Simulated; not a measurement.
# Sc2Cr4O8, LDA: a self-consistent calculation at fixed positions

Program: an electronic-structure code (development build), plane waves with its own PAW datasets. The cell is a known structure type with other elements put in, then strained and with its atoms displaced. It was generated, and needn't be a real material.

## Input

Lengths are in Å, energies in eV and positions fractional. Keys for the starting density, mixing and convergence are left out.

```yaml
crystal:
  lattice:
    - [-0.004367, 4.596602, 4.431097]
    - [4.385985, 0.056691, 4.37004]
    - [4.381073, 4.530632, 0.061603]
  atoms:
    - { symbol: Sc, position: [0.998807, 0.010967, 0.984623] }
    - { symbol: Sc, position: [0.249436, 0.272037, 0.251802] }
    - { symbol: Cr, position: [0.631157, 0.628099, 0.624456] }
    - { symbol: Cr, position: [0.150155, 0.622062, 0.632737] }
    - { symbol: Cr, position: [0.627353, 0.62849, 0.119482] }
    - { symbol: Cr, position: [0.60891, 0.142408, 0.626199] }
    - { symbol: O, position: [0.392704, 0.387298, 0.368205] }
    - { symbol: O, position: [0.416278, 0.858674, 0.879741] }
    - { symbol: O, position: [0.381445, 0.393215, 0.862014] }
    - { symbol: O, position: [0.886884, 0.377883, 0.879866] }
    - { symbol: O, position: [0.851701, 0.382499, 0.376045] }
    - { symbol: O, position: [0.860105, 0.847995, 0.885954] }
    - { symbol: O, position: [0.412361, 0.842623, 0.381099] }
    - { symbol: O, position: [0.862744, 0.861507, 0.4016] }
kpoints:
  mp_grid: { grid: [4, 4, 4], shift: [0.0, 0.0, 0.0] }
magnetization:
  spin_polarized: false
scf:
  occupations: { method: fermi_dirac }
  lower_state_search: "off"
hamiltonian:
  pseudopotentials: { kind: paw }
  xc: lda
basis:
  ecutwfc: 420
```

## Result

- Free energy: -21916.9193 eV per cell, -1565.4942 eV per atom (its zero depends on the PAW datasets)
- Energy extrapolated to zero smearing: -21916.5790 eV per cell
- Valence electrons: 126
- k-points at the start of the run: 36
- Spin: not polarised

Electrons near each atom are the smooth valence density's integral over a sphere (radii in Å: Sc 1.40, Cr 1.40, O 0.95). The spheres may overlap, only waves up to 11 Å⁻¹ are summed, and the values aren't ionic charges.

| Atom | Electrons |
|---|---|
| Sc 1 | 10.08 |
| Sc 2 | 10.08 |
| Cr 3 | 13.39 |
| Cr 4 | 13.27 |
| Cr 5 | 13.61 |
| Cr 6 | 13.29 |
| O 7 | 5.66 |
| O 8 | 5.62 |
| O 9 | 5.65 |
| O 10 | 5.66 |
| O 11 | 5.61 |
| O 12 | 5.63 |
| O 13 | 5.60 |
| O 14 | 5.58 |

Long-wave Fourier components of the smooth valence density, as its integral over the cell times exp(-iG·r), in electrons:

| h k l | d, Å | Re | Im |
|---|---|---|---|
| 1 0 0 | 5.163 | -13.1 | 10.2 |
| 1 1 1 | 5.156 | -10.4 | -8.86 |
| 0 1 0 | 5.070 | -13.4 | 9.94 |
| 0 0 1 | 5.063 | -7.95 | 10.1 |
| 1 0 1 | 4.534 | 3.96 | 0.74 |
| 0 1 1 | 4.386 | 0.30 | 1.35 |
| 1 1 0 | 4.369 | -0.73 | 0.23 |
| 2 1 1 | 3.190 | 14.2 | 2.49 |
| 1 -1 0 | 3.156 | 14.1 | 3.80 |
| 1 1 2 | 3.149 | 12.6 | -3.64 |
| 0 1 -1 | 3.103 | 13.0 | -0.40 |
| 1 2 1 | 3.095 | 12.9 | -3.23 |
| 1 0 -1 | 3.095 | 13.0 | 0.42 |
| 2 0 1 | 2.739 | 19.8 | 17.5 |

This state isn't known to be the ground state.
